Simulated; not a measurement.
# C3Mo2Ho2, PBE +U: a self-consistent calculation at fixed positions

Program: an electronic-structure code (development build), plane waves with its own PAW datasets. The cell matches entry 1521828 of the Crystallography Open Database, at 0.997 times its volume per atom.

## Input

Lengths are in Å, energies in eV and positions fractional. Keys for the starting density, mixing and convergence are left out.

```yaml
crystal:
  lattice:
    - [5.80210097, 1.65846383, 0.0]
    - [5.80210097, -1.65846383, 0.0]
    - [2.08222299, 0.0, -5.25828387]
  atoms:
    - { symbol: C, position: [0.7501, 0.7501, 0.7278] }
    - { symbol: C, position: [0.2499, 0.2499, 0.2722] }
    - { symbol: C, position: [0.0, 0.0, 0.0] }
    - { symbol: Mo, position: [0.1511, 0.1511, 0.6689], spin: 2.0 }
    - { symbol: Mo, position: [0.8489, 0.8489, 0.3311], spin: 2.0 }
    - { symbol: Ho, position: [0.3902, 0.3902, 0.8301], spin: 4.0 }
    - { symbol: Ho, position: [0.6098, 0.6098, 0.1699], spin: 4.0 }
kpoints:
  mp_grid: { grid: [6, 6, 4], shift: [0.5, 0.5, 0.5] }
magnetization:
  spin_polarized: true
scf:
  occupations: { method: fermi_dirac, width: 0.0147 }
hamiltonian:
  pseudopotentials: { kind: paw }
  xc: pbe
  hubbard:
    projectors: all-electron-ortho-atomic
    sites:
      - { species: Ho, l: f, u_eff: 3.7 }
      - { species: Mo, l: d, u_eff: 3.2 }
basis:
  ecutwfc: 420
```

## Result

- Free energy: -33296.7585 eV per cell, -4756.6798 eV per atom (its zero depends on the PAW datasets)
- Energy extrapolated to zero smearing: -33296.7578 eV per cell
- Valence electrons: 82
- k-points at the start of the run: 72 (the crystal's symmetry wasn't imposed)
- Spin: collinear
- Total spin moment of the cell: about 7.9 μB

Electrons near each atom are the smooth valence density's integral over a sphere (radii in Å: C 1.06, Mo 1.40, Ho 1.40). The spheres may overlap, only waves up to 11 Å⁻¹ are summed, and the values aren't ionic charges. The spin moments are the program's own, from other spheres that don't overlap.

| Atom | Electrons | Spin moment, μB |
|---|---|---|
| C 1 | 3.93 | 0.00 |
| C 2 | 3.93 | 0.00 |
| C 3 | 3.94 | -0.01 |
| Mo 4 | 13.05 | -0.05 |
| Mo 5 | 13.05 | -0.05 |
| Ho 6 | 18.98 | 3.96 |
| Ho 7 | 18.98 | 3.96 |

Long-wave Fourier components of the smooth valence density, as its integral over the cell times exp(-iG·r), in electrons:

| h k l | d, Å | Re | Im |
|---|---|---|---|
| 1 1 0 | 5.394 | -4.01 | 0.00 |
| 0 0 1 | 5.258 | 8.58 | 0.00 |
| 1 1 1 | 4.737 | -0.87 | 0.00 |
| 1 1 -1 | 3.219 | 19.0 | 0.00 |
| 0 1 0 | 3.171 | -9.44 | 0.00 |
| 1 0 0 | 3.171 | -9.44 | 0.00 |
| 2 2 1 | 2.866 | -20.6 | 0.00 |
| 0 1 1 | 2.855 | 8.77 | 0.00 |
| 1 0 1 | 2.855 | 8.77 | 0.00 |
| 1 1 2 | 2.805 | -26.3 | 0.00 |
| 2 2 0 | 2.697 | -27.4 | 0.00 |
| 0 0 2 | 2.629 | -21.7 | 0.00 |
| 0 1 -1 | 2.594 | -29.3 | 0.00 |
| 1 0 -1 | 2.594 | -29.3 | 0.00 |

This state isn't known to be the ground state. An open f shell has many self-consistent states, and a run often ends in a higher one.
